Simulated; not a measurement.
# CsClO4, a composed functional: a self-consistent calculation at fixed positions

Program: an electronic-structure code (development build), plane waves with its own PAW datasets. The cell matches entry 1010572 of the Crystallography Open Database, at 1.034 times its volume per atom.

## Input

Lengths are in Å, energies in eV and positions fractional. Keys for the starting density, mixing and convergence are left out.

```yaml
crystal:
  lattice:
    - [0.0, 4.025244, 4.025244]
    - [4.025244, 0.0, 4.025244]
    - [4.025244, 4.025244, 0.0]
  atoms:
    - { symbol: Cs, position: [0.5, 0.5, 0.5] }
    - { symbol: Cl, position: [0.0, 0.0, 0.0] }
    - { symbol: O, position: [0.127, 0.127, 0.127] }
    - { symbol: O, position: [0.619, 0.127, 0.127] }
    - { symbol: O, position: [0.127, 0.127, 0.619] }
    - { symbol: O, position: [0.127, 0.619, 0.127] }
kpoints:
  mp_grid: { grid: [2, 2, 2], shift: [0, 0, 0] }
magnetization:
  spin_polarized: false
scf:
  occupations: { method: fermi_dirac }
hamiltonian:
  pseudopotentials: { kind: paw }
  xc:
    exchange: hjs_pbesol
    correlation: pbesol
    exx: { coeff: 0.293, omega: 0.246 }
basis:
  ecutwfc: 420
```

## Result

The hybrid ran on the mesh above. Its free energy and density were then corrected to a 4×4×4 mesh, by adding the change that a PBEsol run showed between the two meshes.

- Free energy: -8925.5246 eV per cell, -1487.5874 eV per atom (its zero depends on the PAW datasets)
- Valence electrons: 40
- k-points at the start of the run: 3
- Spin: not polarised

Electrons near each atom are the smooth valence density's integral over a sphere (radii in Å: Cs 1.40, Cl 1.28, O 0.95). The spheres may overlap, only waves up to 11 Å⁻¹ are summed, and the values aren't ionic charges.

| Atom | Electrons |
|---|---|
| Cs 1 | 6.69 |
| Cl 2 | 6.80 |
| O 3 | 5.44 |
| O 4 | 5.44 |
| O 5 | 5.44 |
| O 6 | 5.44 |

Long-wave Fourier components of the smooth valence density, as its integral over the cell times exp(-iG·r), in electrons:

| h k l | d, Å | Re | Im |
|---|---|---|---|
| 0 0 1 | 4.648 | 6.48 | -7.78 |
| 0 1 0 | 4.648 | 6.48 | -7.78 |
| 1 0 0 | 4.648 | 6.48 | -7.78 |
| 1 1 1 | 4.648 | 6.48 | 7.78 |
| 0 1 1 | 4.025 | 8.54 | 0.00 |
| 1 0 1 | 4.025 | 8.54 | 0.00 |
| 1 1 0 | 4.025 | 8.54 | 0.00 |
| 0 1 -1 | 2.846 | 5.17 | 0.00 |
| 1 0 -1 | 2.846 | 5.17 | 0.00 |
| 1 1 2 | 2.846 | 5.17 | 0.00 |
| 1 2 1 | 2.846 | 5.17 | 0.00 |
| 1 -1 0 | 2.846 | 5.17 | 0.00 |
| 2 1 1 | 2.846 | 5.17 | 0.00 |
| 0 1 2 | 2.427 | -4.89 | -5.29 |

This state isn't known to be the ground state.
